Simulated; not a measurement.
# GeK2As6, PBE: a self-consistent calculation at fixed positions

Program: an electronic-structure code (development build), plane waves with its own PAW datasets. The cell is a known structure type with other elements put in, at an estimated volume. It was generated, and needn't be a real material.

## Input

Lengths are in Å, energies in eV and positions fractional. Keys for the starting density, mixing and convergence are left out.

```yaml
crystal:
  lattice:
    - [0.0, 4.53998, 4.53998]
    - [4.53998, 0.0, 4.53998]
    - [4.53998, 4.53998, 0.0]
  atoms:
    - { symbol: Ge, position: [0.0, 0.0, 0.0] }
    - { symbol: K, position: [0.25, 0.25, 0.25] }
    - { symbol: K, position: [0.75, 0.75, 0.75] }
    - { symbol: As, position: [0.7905, 0.2095, 0.2095] }
    - { symbol: As, position: [0.2095, 0.7905, 0.2095] }
    - { symbol: As, position: [0.2095, 0.7905, 0.7905] }
    - { symbol: As, position: [0.7905, 0.2095, 0.7905] }
    - { symbol: As, position: [0.2095, 0.2095, 0.7905] }
    - { symbol: As, position: [0.7905, 0.7905, 0.2095] }
kpoints:
  mp_grid: { grid: [4, 4, 4], shift: [0.0, 0.0, 0.0] }
magnetization:
  spin_polarized: false
scf:
  occupations: { method: fermi_dirac }
  lower_state_search: "off"
hamiltonian:
  pseudopotentials: { kind: paw }
  xc: pbe
basis:
  ecutwfc: 420
```

## Result

- Free energy: -36483.4261 eV per cell, -4053.7140 eV per atom (its zero depends on the PAW datasets)
- Energy extrapolated to zero smearing: -36483.3412 eV per cell
- Valence electrons: 122
- k-points at the start of the run: 8
- Spin: not polarised

Electrons near each atom are the smooth valence density's integral over a sphere (radii in Å: Ge 1.40, K 1.40, As 1.40). The spheres may overlap, only waves up to 11 Å⁻¹ are summed, and the values aren't ionic charges.

| Atom | Electrons |
|---|---|
| Ge 1 | 17.87 |
| K 2 | 7.98 |
| K 3 | 7.98 |
| As 4 | 14.69 |
| As 5 | 14.69 |
| As 6 | 14.69 |
| As 7 | 14.69 |
| As 8 | 14.69 |
| As 9 | 14.69 |

Long-wave Fourier components of the smooth valence density, as its integral over the cell times exp(-iG·r), in electrons:

| h k l | d, Å | Re | Im |
|---|---|---|---|
| 0 0 1 | 5.242 | 31.6 | 0.00 |
| 0 1 0 | 5.242 | 31.6 | 0.00 |
| 1 0 0 | 5.242 | 31.6 | 0.00 |
| 1 1 1 | 5.242 | 31.6 | 0.00 |
| 0 1 1 | 4.540 | 25.9 | 0.00 |
| 1 0 1 | 4.540 | 25.9 | 0.00 |
| 1 1 0 | 4.540 | 25.9 | 0.00 |
| 0 1 -1 | 3.210 | 5.05 | 0.00 |
| 1 0 -1 | 3.210 | 5.05 | 0.00 |
| 1 1 2 | 3.210 | 5.05 | 0.00 |
| 1 -1 0 | 3.210 | 5.05 | 0.00 |
| 1 2 1 | 3.210 | 5.05 | 0.00 |
| 2 1 1 | 3.210 | 5.05 | 0.00 |
| 0 1 2 | 2.738 | 5.64 | 0.00 |

This state isn't known to be the ground state.
